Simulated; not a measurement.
# Ni2Si2Np, r2SCAN: a self-consistent calculation at fixed positions

Program: an electronic-structure code (development build), plane waves with its own PAW datasets. The cell matches entry 1538026 of the Crystallography Open Database, at 1.036 times its volume per atom.

## Input

Lengths are in Å, energies in eV and positions fractional. Keys for the starting density, mixing and convergence are left out.

```yaml
crystal:
  lattice:
    - [-1.99068297, 1.99068297, 4.78876874]
    - [1.99068297, -1.99068297, 4.78876874]
    - [1.99068297, 1.99068297, -4.78876874]
  atoms:
    - { symbol: Ni, position: [0.75, 0.25, 0.5], spin: 2.0 }
    - { symbol: Ni, position: [0.25, 0.75, 0.5], spin: 2.0 }
    - { symbol: Si, position: [0.375, 0.375, 0.0] }
    - { symbol: Si, position: [0.625, 0.625, 0.0] }
    - { symbol: Np, position: [0.0, 0.0, 0.0], spin: 3.0 }
kpoints:
  mp_grid: { grid: [5, 5, 6], shift: [0.0, 0.0, 0.0] }
magnetization:
  spin_polarized: true
scf:
  occupations: { method: fermi_dirac, width: 0.018 }
hamiltonian:
  pseudopotentials: { kind: paw }
  xc: r2scan
basis:
  ecutwfc: 500
```

## Result

- Free energy: -27544.4241 eV per cell, -5508.8848 eV per atom (its zero depends on the PAW datasets)
- Energy extrapolated to zero smearing: -27544.4219 eV per cell
- Valence electrons: 59
- k-points at the start of the run: 48
- Spin: collinear
- Total spin moment of the cell: about 4.2 μB

Electrons near each atom are the smooth valence density's integral over a sphere (radii in Å: Ni 1.38, Si 1.40, Np 1.40). The spheres may overlap, only waves up to 11 Å⁻¹ are summed, and the values aren't ionic charges. The spin moments are the program's own, from other spheres that don't overlap.

| Atom | Electrons | Spin moment, μB |
|---|---|---|
| Ni 1 | 18.01 | 0.16 |
| Ni 2 | 18.01 | 0.16 |
| Si 3 | 3.79 | -0.01 |
| Si 4 | 3.79 | -0.01 |
| Np 5 | 12.10 | 3.56 |

Long-wave Fourier components of the smooth valence density, as the integral over the cell of the density times exp(-iG·r), in electrons:

| h k l | d, Å | Re | Im |
|---|---|---|---|
| 1 1 -1 | 4.789 | -21.5 | 0.00 |
| 0 1 0 | 3.676 | 5.91 | 0.00 |
| 0 1 -1 | 3.676 | 5.91 | 0.00 |
| 1 0 0 | 3.676 | 5.91 | 0.00 |
| 1 0 -1 | 3.676 | 5.91 | 0.00 |
| 0 0 1 | 2.815 | -18.8 | 0.00 |
| 1 -1 0 | 2.815 | -18.8 | 0.00 |
| 1 2 -2 | 2.491 | 5.53 | 0.00 |
| 1 2 -1 | 2.491 | 5.55 | 0.00 |
| 2 1 -2 | 2.491 | 5.53 | 0.00 |
| 2 1 -1 | 2.491 | 5.55 | 0.00 |
| 0 2 -1 | 2.427 | 28.7 | 0.00 |
| 1 1 0 | 2.427 | 28.7 | 0.00 |
| 1 1 -2 | 2.427 | 28.7 | 0.00 |

This state isn't known to be the ground state. An open f shell has many self-consistent states, and a run often ends in a higher one.
